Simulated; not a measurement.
# Tl4S4, a composed functional: a self-consistent calculation at fixed positions

Program: an electronic-structure code (development build), plane waves with its own PAW datasets. The cell is a crystal's, with a point defect. It was generated, and needn't be a real material.

## Input

Lengths are in Å, energies in eV and positions fractional. Keys for the starting density, mixing and convergence are left out.

```yaml
crystal:
  lattice:
    - [-3.936861, 4.050448, 3.328315]
    - [4.166333, -4.074362, 3.618442]
    - [3.688382, 3.825883, -3.355697]
  atoms:
    - { symbol: Tl, position: [0.734935, 0.24068, 0.479461] }
    - { symbol: Tl, position: [0.244992, 0.754804, 0.501218] }
    - { symbol: Tl, position: [0.271229, 0.263237, 0.018825] }
    - { symbol: S, position: [0.747275, 0.752944, 0.001776] }
    - { symbol: S, position: [0.674631, 0.173892, 0.848755] }
    - { symbol: S, position: [0.17999, 0.321105, 0.502335] }
    - { symbol: S, position: [0.328395, 0.826785, 0.14839] }
    - { symbol: Tl, position: [0.821407, 0.676012, 0.506951] }
kpoints:
  mp_grid: { grid: [4, 4, 4], shift: [0.0, 0.0, 0.0] }
magnetization:
  spin_polarized: false
scf:
  occupations: { method: cold, width: 0.068 }
  lower_state_search: "off"
hamiltonian:
  pseudopotentials: { kind: paw }
  xc: { exchange: slater, correlation: vwn5 }
total_charge: -2
basis:
  ecutwfc: 420
```

## Result

- Free energy: -48052.6700 eV per cell, -6006.5837 eV per atom (its zero depends on the PAW datasets)
- Energy extrapolated to zero smearing: -48052.6705 eV per cell
- Valence electrons: 78
- k-points at the start of the run: 36
- Spin: not polarised

Electrons near each atom are the smooth valence density's integral over a sphere (radii in Å: Tl 1.40, S 1.32). The spheres may overlap, only waves up to 11 Å⁻¹ are summed, and the values aren't ionic charges.

| Atom | Electrons |
|---|---|
| Tl 1 | 11.51 |
| Tl 2 | 11.51 |
| Tl 3 | 11.23 |
| S 4 | 5.02 |
| S 5 | 5.26 |
| S 6 | 5.17 |
| S 7 | 5.29 |
| Tl 8 | 11.46 |

Long-wave Fourier components of the smooth valence density, as its integral over the cell times exp(-iG·r), in electrons:

| h k l | d, Å | Re | Im |
|---|---|---|---|
| 1 -1 0 | 5.732 | -5.86 | -6.02 |
| 0 0 1 | 5.382 | -15.1 | -1.94 |
| 0 1 0 | 5.371 | -2.21 | -0.56 |
| 0 1 -1 | 5.211 | 3.72 | -10.2 |
| 1 0 0 | 5.192 | 0.05 | -0.40 |
| 1 0 -1 | 5.029 | -2.99 | -10.7 |
| 1 -1 1 | 3.932 | 17.8 | 4.87 |
| 1 -1 -1 | 3.915 | 17.5 | 4.46 |
| 1 1 -1 | 3.468 | -9.15 | 0.84 |
| 1 -2 0 | 3.277 | -14.0 | 3.81 |
| 1 -2 1 | 3.245 | 13.5 | 4.86 |
| 2 -1 0 | 3.156 | 11.3 | -3.51 |
| 0 1 1 | 3.138 | 6.93 | -8.43 |
| 2 -1 -1 | 3.114 | -12.0 | -5.44 |

This state isn't known to be the ground state.
